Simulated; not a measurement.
# Pb2CSc2, PBEsol: a self-consistent calculation at fixed positions

Program: an electronic-structure code (development build), plane waves with its own PAW datasets. The cell is a known structure type with other elements put in, at an estimated volume. It was generated, and needn't be a real material.

## Input

Lengths are in Å, energies in eV and positions fractional. Keys for the starting density, mixing and convergence are left out.

```yaml
crystal:
  lattice:
    - [0.0, 4.239183, 0.0]
    - [4.239183, 0.0, 0.0]
    - [2.119591, 2.119591, -5.317988]
  atoms:
    - { symbol: Pb, position: [0.378, 0.378, 0.244] }
    - { symbol: Pb, position: [0.622, 0.622, 0.756] }
    - { symbol: C, position: [0.0, 0.0, 0.0] }
    - { symbol: Sc, position: [0.75, 0.25, 0.5] }
    - { symbol: Sc, position: [0.25, 0.75, 0.5] }
kpoints:
  mp_grid: { grid: [5, 5, 4], shift: [0.5, 0.5, 0.5] }
magnetization:
  spin_polarized: false
scf:
  occupations: { method: gaussian, width: 0.0586 }
  lower_state_search: "off"
hamiltonian:
  pseudopotentials: { kind: paw }
  xc: pbesol
basis:
  ecutwfc: 420
```

## Result

- Free energy: -27967.9390 eV per cell, -5593.5878 eV per atom (its zero depends on the PAW datasets)
- Energy extrapolated to zero smearing: -27967.9344 eV per cell
- Valence electrons: 54
- k-points at the start of the run: 30
- Spin: not polarised

Electrons near each atom are the smooth valence density's integral over a sphere (radii in Å: Pb 1.40, C 1.06, Sc 1.40). The spheres may overlap, only waves up to 11 Å⁻¹ are summed, and the values aren't ionic charges.

| Atom | Electrons |
|---|---|
| Pb 1 | 12.64 |
| Pb 2 | 12.64 |
| C 3 | 2.99 |
| Sc 4 | 10.26 |
| Sc 5 | 10.26 |

Long-wave Fourier components of the smooth valence density, as its integral over the cell times exp(-iG·r), in electrons:

| h k l | d, Å | Re | Im |
|---|---|---|---|
| 0 0 1 | 5.318 | -13.8 | 0.00 |
| 0 1 0 | 3.938 | -10.8 | 0.00 |
| 0 1 1 | 3.938 | -10.8 | 0.00 |
| 1 0 0 | 3.938 | -10.8 | 0.00 |
| 1 0 1 | 3.938 | -10.8 | 0.00 |
| 1 1 1 | 2.998 | 4.45 | 0.00 |
| 1 -1 0 | 2.998 | 4.45 | 0.00 |
| 0 1 2 | 2.720 | 10.9 | 0.00 |
| 0 1 -1 | 2.720 | 10.9 | 0.00 |
| 1 0 2 | 2.720 | 10.9 | 0.00 |
| 1 0 -1 | 2.720 | 10.9 | 0.00 |
| 0 0 2 | 2.659 | 0.49 | 0.00 |
| 1 1 0 | 2.611 | 13.4 | 0.00 |
| 1 1 2 | 2.611 | 13.4 | 0.00 |

This state isn't known to be the ground state.
